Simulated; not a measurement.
# Tl3Tb, r2SCAN +U: a self-consistent calculation at fixed positions

Program: an electronic-structure code (development build), plane waves with its own PAW datasets. The cell matches entry 2310452 of the Crystallography Open Database, at 1.006 times its volume per atom.

## Input

Lengths are in Å, energies in eV and positions fractional. Keys for the starting density, mixing and convergence are left out.

```yaml
crystal:
  lattice:
    - [4.688335, 0.0, 0.0]
    - [0.0, 4.688335, 0.0]
    - [0.0, 0.0, 4.688335]
  atoms:
    - { symbol: Tl, position: [0.0, 0.5, 0.5] }
    - { symbol: Tl, position: [0.5, 0.0, 0.5] }
    - { symbol: Tl, position: [0.5, 0.5, 0.0] }
    - { symbol: Tb, position: [0.0, 0.0, 0.0] }
kpoints:
  mp_grid: { grid: [4, 4, 4], shift: [0.5, 0.5, 0.5] }
magnetization:
  spin_polarized: false
scf:
  occupations: { method: fermi_dirac, width: 0.0681 }
hamiltonian:
  pseudopotentials: { kind: paw }
  xc: r2scan
  hubbard:
    projectors: all-electron-ortho-atomic
    sites: [{ species: Tb, l: f, u_eff: 7.14 }]
basis:
  ecutwfc: 500
```

## Result

- Free energy: -44327.2813 eV per cell, -11081.8203 eV per atom (its zero depends on the PAW datasets)
- Energy extrapolated to zero smearing: -44327.2486 eV per cell
- Valence electrons: 58
- k-points at the start of the run: 32 (the crystal's symmetry wasn't imposed)
- Spin: not polarised

Electrons near each atom are the smooth valence density's integral over a sphere (radii in Å: Tl 1.40, Tb 1.40). The spheres may overlap, only waves up to 11 Å⁻¹ are summed, and the values aren't ionic charges.

| Atom | Electrons |
|---|---|
| Tl 1 | 11.37 |
| Tl 2 | 11.37 |
| Tl 3 | 11.37 |
| Tb 4 | 16.65 |

Eigenvalues of the Hubbard occupation matrices (for one spin):

- Tb 4 4f: 0.01 0.01 0.01 1.00 1.00 1.00 1.00

Long-wave Fourier components of the smooth valence density, as its integral over the cell times exp(-iG·r), in electrons:

| h k l | d, Å | Re | Im |
|---|---|---|---|
| 0 0 1 | 4.688 | 5.12 | 0.00 |
| 0 1 0 | 4.688 | 5.12 | 0.00 |
| 1 0 0 | 4.688 | 5.12 | 0.00 |
| 0 1 1 | 3.315 | 4.54 | 0.00 |
| 0 1 -1 | 3.315 | 4.54 | 0.00 |
| 1 0 1 | 3.315 | 4.54 | 0.00 |
| 1 0 -1 | 3.315 | 4.54 | 0.00 |
| 1 1 0 | 3.315 | 4.54 | 0.00 |
| 1 -1 0 | 3.315 | 4.54 | 0.00 |
| 1 1 1 | 2.707 | 28.8 | 0.00 |
| 1 1 -1 | 2.707 | 28.8 | 0.00 |
| 1 -1 1 | 2.707 | 28.8 | 0.00 |
| 1 -1 -1 | 2.707 | 28.8 | 0.00 |
| 0 0 2 | 2.344 | 24.1 | 0.00 |

This state isn't known to be the ground state.
